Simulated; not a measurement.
# Pb2Ti2O6, r2SCAN: a self-consistent calculation at fixed positions

Program: an electronic-structure code (development build), plane waves with its own PAW datasets. The cell matches entry 2107529 of the Crystallography Open Database, at 1.024 times its volume per atom.

## Input

Lengths are in Å, energies in eV and positions fractional. Keys for the starting density, mixing and convergence are left out.

```yaml
crystal:
  lattice:
    - [7.99162471, 0.0, 0.0]
    - [0.0, 3.99581236, 0.0]
    - [0.0, 0.0, 3.99581236]
  atoms:
    - { symbol: Pb, position: [0.0, 0.0, 0.0] }
    - { symbol: Pb, position: [0.5, 0.0, 0.0] }
    - { symbol: Ti, position: [0.25, 0.5, 0.5] }
    - { symbol: Ti, position: [0.75, 0.5, 0.5] }
    - { symbol: O, position: [0.0, 0.5, 0.5] }
    - { symbol: O, position: [0.5, 0.5, 0.5] }
    - { symbol: O, position: [0.25, 0.0, 0.5] }
    - { symbol: O, position: [0.75, 0.0, 0.5] }
    - { symbol: O, position: [0.25, 0.5, 0.0] }
    - { symbol: O, position: [0.75, 0.5, 0.0] }
kpoints:
  mp_grid: { grid: [3, 5, 5], shift: [0.5, 0.0, 0.0] }
magnetization:
  spin_polarized: true
scf:
  occupations: { method: gaussian, width: 0.2417 }
hamiltonian:
  pseudopotentials: { kind: paw }
  xc: r2scan
basis:
  ecutwfc: 500
```

## Result

- Free energy: -32271.3731 eV per cell, -3227.1373 eV per atom (its zero depends on the PAW datasets)
- Energy extrapolated to zero smearing: -32271.3731 eV per cell
- Valence electrons: 88
- k-points at the start of the run: 12
- Spin: collinear, with every site's spin moment under 0.01 μB

Electrons near each atom are the smooth valence density's integral over a sphere (radii in Å: Pb 1.40, Ti 1.40, O 0.95). The spheres may overlap, only waves up to 11 Å⁻¹ are summed, and the values aren't ionic charges.

| Atom | Electrons |
|---|---|
| Pb 1 | 11.73 |
| Pb 2 | 11.73 |
| Ti 3 | 11.61 |
| Ti 4 | 11.61 |
| O 5 | 5.70 |
| O 6 | 5.70 |
| O 7 | 5.70 |
| O 8 | 5.70 |
| O 9 | 5.70 |
| O 10 | 5.70 |

Long-wave Fourier components of the smooth valence density, as its integral over the cell times exp(-iG·r), in electrons:

| h k l | d, Å | Re | Im |
|---|---|---|---|
| 0 0 1 | 3.996 | -8.70 | 0.00 |
| 0 1 0 | 3.996 | -8.70 | 0.00 |
| 2 0 0 | 3.996 | -8.70 | 0.00 |
| 0 1 1 | 2.825 | 18.8 | 0.00 |
| 0 1 -1 | 2.825 | 18.8 | 0.00 |
| 2 0 1 | 2.825 | 18.8 | 0.00 |
| 2 0 -1 | 2.825 | 18.8 | 0.00 |
| 2 1 0 | 2.825 | 18.8 | 0.00 |
| 2 -1 0 | 2.825 | 18.8 | 0.00 |
| 2 1 1 | 2.307 | 21.4 | 0.00 |
| 2 1 -1 | 2.307 | 21.4 | 0.00 |
| 2 -1 1 | 2.307 | 21.4 | 0.00 |
| 2 -1 -1 | 2.307 | 21.4 | 0.00 |
| 0 0 2 | 1.998 | 36.3 | 0.00 |

This state isn't known to be the ground state.
